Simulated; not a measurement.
# Fe2O4H2, r2SCAN +U: a self-consistent calculation at fixed positions

Program: an electronic-structure code (development build), plane waves with its own PAW datasets. The cell is a known structure type with other elements put in, at an estimated volume. It was generated, and needn't be a real material.

## Input

Lengths are in Å, energies in eV and positions fractional. Keys for the starting density, mixing and convergence are left out.

```yaml
crystal:
  lattice:
    - [4.76288555, 0.0, 0.0]
    - [0.0, 4.21038376, 0.0]
    - [0.0, 0.0, 2.93394554]
  atoms:
    - { symbol: Fe, position: [0.0, 0.2617, 0.0] }
    - { symbol: Fe, position: [0.5, 0.7383, 0.5] }
    - { symbol: O, position: [0.3788, 0.4814, 0.0] }
    - { symbol: O, position: [0.8788, 0.5186, 0.5] }
    - { symbol: O, position: [0.6708, 0.0142, 0.0] }
    - { symbol: O, position: [0.1708, 0.9858, 0.5] }
    - { symbol: H, position: [0.5275, 0.211, 0.0] }
    - { symbol: H, position: [0.0275, 0.789, 0.5] }
kpoints:
  mp_grid: { grid: [4, 4, 6], shift: [0.5, 0.0, 0.5] }
magnetization:
  spin_polarized: true
scf:
  occupations: { method: gaussian, width: 0.0528 }
hamiltonian:
  pseudopotentials: { kind: paw }
  xc: r2scan
  hubbard:
    projectors: all-electron-ortho-atomic
    sites: [{ species: Fe, l: d, u_eff: 4.15 }]
basis:
  ecutwfc: 500
```

## Result

- Free energy: -11275.4320 eV per cell, -1409.4290 eV per atom (its zero depends on the PAW datasets)
- Energy extrapolated to zero smearing: -11275.4320 eV per cell
- Valence electrons: 58
- k-points at the start of the run: 48 (the crystal's symmetry wasn't imposed)
- Spin: collinear
- Total spin moment of the cell: about 0.0 μB

Electrons near each atom are the smooth valence density's integral over a sphere (radii in Å: Fe 1.40, O 0.95, H 0.66). The spheres may overlap, only waves up to 11 Å⁻¹ are summed, and the values aren't ionic charges. The spin moments are the program's own, from other spheres that don't overlap.

| Atom | Electrons | Spin moment, μB |
|---|---|---|
| Fe 1 | 16.20 | 3.91 |
| Fe 2 | 16.20 | -3.91 |
| O 3 | 5.89 | -0.10 |
| O 4 | 5.89 | 0.10 |
| O 5 | 5.97 | -0.02 |
| O 6 | 5.97 | 0.02 |
| H 7 | 0.94 | 0.00 |
| H 8 | 0.94 | 0.00 |

Long-wave Fourier components of the smooth valence density, as its integral over the cell times exp(-iG·r), in electrons:

| h k l | d, Å | Re | Im |
|---|---|---|---|
| 0 1 0 | 4.210 | -1.60 | 0.00 |
| 1 1 0 | 3.155 | 0.18 | -20.6 |
| 1 -1 0 | 3.155 | -0.18 | 20.6 |
| 1 0 1 | 2.498 | 9.54 | 1.62 |
| 1 0 -1 | 2.498 | 9.54 | 1.62 |
| 0 1 1 | 2.407 | 0.00 | -21.7 |
| 0 1 -1 | 2.407 | 0.00 | -21.7 |
| 2 0 0 | 2.381 | 16.3 | 0.92 |
| 1 1 1 | 2.148 | 0.17 | 10.6 |
| 1 1 -1 | 2.148 | 0.17 | 10.6 |
| 1 -1 1 | 2.148 | 0.17 | 10.6 |
| 1 -1 -1 | 2.148 | 0.17 | 10.6 |
| 0 2 0 | 2.105 | -4.97 | 0.00 |
| 2 1 0 | 2.073 | -4.95 | -11.9 |

This state isn't known to be the ground state.
